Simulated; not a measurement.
# Ag6As2Se6, r2SCAN: a self-consistent calculation at fixed positions

Program: an electronic-structure code (development build), plane waves with its own PAW datasets. The cell is a known structure type with other elements put in, then strained and with its atoms displaced. It was generated, and needn't be a real material.

## Input

Lengths are in Å, energies in eV and positions fractional. Keys for the starting density, mixing and convergence are left out.

```yaml
crystal:
  lattice:
    - [5.663121, 3.217006, 3.082921]
    - [-5.612584, 3.164569, 3.04539]
    - [-0.020143, -6.535921, 3.229204]
  atoms:
    - { symbol: Ag, position: [0.475316, 0.27834, 0.939986] }
    - { symbol: Ag, position: [0.89407, 0.461293, 0.258527] }
    - { symbol: Ag, position: [0.245236, 0.909675, 0.460101] }
    - { symbol: Ag, position: [0.432613, 0.772258, 0.978929] }
    - { symbol: Ag, position: [0.773193, 0.980877, 0.422481] }
    - { symbol: Ag, position: [0.980259, 0.433875, 0.763935] }
    - { symbol: As, position: [0.01267, 0.9963, 0.98708] }
    - { symbol: As, position: [0.492531, 0.499393, 0.477896] }
    - { symbol: Se, position: [0.583872, 0.258766, 0.293369] }
    - { symbol: Se, position: [0.284178, 0.595523, 0.271059] }
    - { symbol: Se, position: [0.236691, 0.280838, 0.571188] }
    - { symbol: Se, position: [0.774899, 0.7446, 0.084112] }
    - { symbol: Se, position: [0.766265, 0.086445, 0.777786] }
    - { symbol: Se, position: [0.082776, 0.808519, 0.751818] }
kpoints:
  mp_grid: { grid: [3, 3, 3], shift: [0.5, 0.5, 0.5] }
magnetization:
  spin_polarized: false
scf:
  occupations: { method: fermi_dirac, width: 0.013 }
  lower_state_search: "off"
hamiltonian:
  pseudopotentials: { kind: paw }
  xc: r2scan
basis:
  ecutwfc: 500
```

## Result

- Free energy: -88222.1871 eV per cell, -6301.5848 eV per atom (its zero depends on the PAW datasets)
- Energy extrapolated to zero smearing: -88222.1871 eV per cell
- Valence electrons: 240
- k-points at the start of the run: 14
- Spin: not polarised

Electrons near each atom are the smooth valence density's integral over a sphere (radii in Å: Ag 1.40, As 1.40, Se 1.40). The spheres may overlap, only waves up to 11 Å⁻¹ are summed, and the values aren't ionic charges.

| Atom | Electrons |
|---|---|
| Ag 1 | 17.91 |
| Ag 2 | 18.00 |
| Ag 3 | 18.02 |
| Ag 4 | 17.95 |
| Ag 5 | 17.97 |
| Ag 6 | 17.97 |
| As 7 | 14.19 |
| As 8 | 14.26 |
| Se 9 | 15.24 |
| Se 10 | 15.23 |
| Se 11 | 15.03 |
| Se 12 | 15.07 |
| Se 13 | 15.08 |
| Se 14 | 15.25 |

Long-wave Fourier components of the smooth valence density, as its integral over the cell times exp(-iG·r), in electrons:

| h k l | d, Å | Re | Im |
|---|---|---|---|
| 0 0 1 | 6.856 | -1.88 | -5.14 |
| 1 0 0 | 6.728 | 2.83 | 1.40 |
| 0 1 0 | 6.663 | 0.08 | 0.59 |
| 1 0 -1 | 5.642 | -14.7 | -6.11 |
| 1 -1 0 | 5.638 | -5.22 | -2.16 |
| 0 1 -1 | 5.596 | -8.47 | -3.19 |
| 1 -1 -1 | 4.358 | 5.04 | -5.44 |
| 1 -1 1 | 4.351 | -2.91 | -2.35 |
| 1 1 -1 | 4.255 | -3.14 | -1.45 |
| 1 0 1 | 4.252 | 10.5 | 39.7 |
| 0 1 1 | 4.238 | 12.5 | 34.0 |
| 1 1 0 | 4.160 | 23.2 | 24.2 |
| 1 0 -2 | 3.465 | -37.9 | -7.61 |
| 0 1 -2 | 3.453 | 29.1 | 2.90 |

This state isn't known to be the ground state.
